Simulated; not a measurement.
# Mo2As4, PBE: a self-consistent calculation at fixed positions

Program: an electronic-structure code (development build), plane waves with its own PAW datasets. The cell is strained, with displaced atoms. It was generated, and needn't be a real material.

## Input

Lengths are in Å, energies in eV and positions fractional. Keys for the starting density, mixing and convergence are left out.

```yaml
crystal:
  lattice:
    - [-0.074875, 3.211064, 0.000211]
    - [4.670029, -1.708395, -0.057753]
    - [-0.71887, 1.622132, -6.727296]
  atoms:
    - { symbol: Mo, position: [0.892442, 0.395832, 0.699753] }
    - { symbol: Mo, position: [0.149758, 0.620876, 0.285862] }
    - { symbol: As, position: [0.119331, 0.236558, 0.995174] }
    - { symbol: As, position: [0.841192, 0.714456, 0.040882] }
    - { symbol: As, position: [0.614494, 0.81164, 0.614455] }
    - { symbol: As, position: [0.437503, 0.195329, 0.384542] }
kpoints:
  mp_grid: { grid: [6, 4, 3], shift: [0.5, 0.5, 0.0] }
magnetization:
  spin_polarized: false
scf:
  occupations: { method: fermi_dirac }
  lower_state_search: "off"
hamiltonian:
  pseudopotentials: { kind: paw }
  xc: pbe
basis:
  ecutwfc: 420
```

## Result

- Free energy: -29337.2063 eV per cell, -4889.5344 eV per atom (its zero depends on the PAW datasets)
- Energy extrapolated to zero smearing: -29337.1672 eV per cell
- Valence electrons: 88
- k-points at the start of the run: 36
- Spin: not polarised

Electrons near each atom are the smooth valence density's integral over a sphere (radii in Å: Mo 1.40, As 1.40). The spheres may overlap, only waves up to 11 Å⁻¹ are summed, and the values aren't ionic charges.

| Atom | Electrons |
|---|---|
| Mo 1 | 12.72 |
| Mo 2 | 13.02 |
| As 3 | 14.25 |
| As 4 | 14.56 |
| As 5 | 14.18 |
| As 6 | 14.20 |

Long-wave Fourier components of the smooth valence density, as its integral over the cell times exp(-iG·r), in electrons:

| h k l | d, Å | Re | Im |
|---|---|---|---|
| 0 0 1 | 6.735 | -0.19 | -3.42 |
| 0 1 0 | 4.611 | -9.11 | 0.44 |
| 0 1 -1 | 3.972 | -4.89 | -0.70 |
| 0 1 1 | 3.657 | -2.93 | 0.39 |
| 0 0 2 | 3.368 | 8.00 | -5.98 |
| 1 -1 1 | 3.017 | 2.07 | 0.27 |
| 1 -1 0 | 2.978 | 2.89 | 0.26 |
| 1 0 0 | 2.935 | 6.42 | 2.88 |
| 1 0 1 | 2.901 | 7.14 | 0.37 |
| 0 1 -2 | 2.842 | -9.15 | -4.13 |
| 0 1 2 | 2.612 | 25.8 | -0.41 |
| 1 -1 2 | 2.573 | 36.7 | -4.55 |
| 1 0 -1 | 2.521 | 32.5 | -1.84 |
| 1 -1 -1 | 2.502 | 25.1 | -0.38 |

This state isn't known to be the ground state.
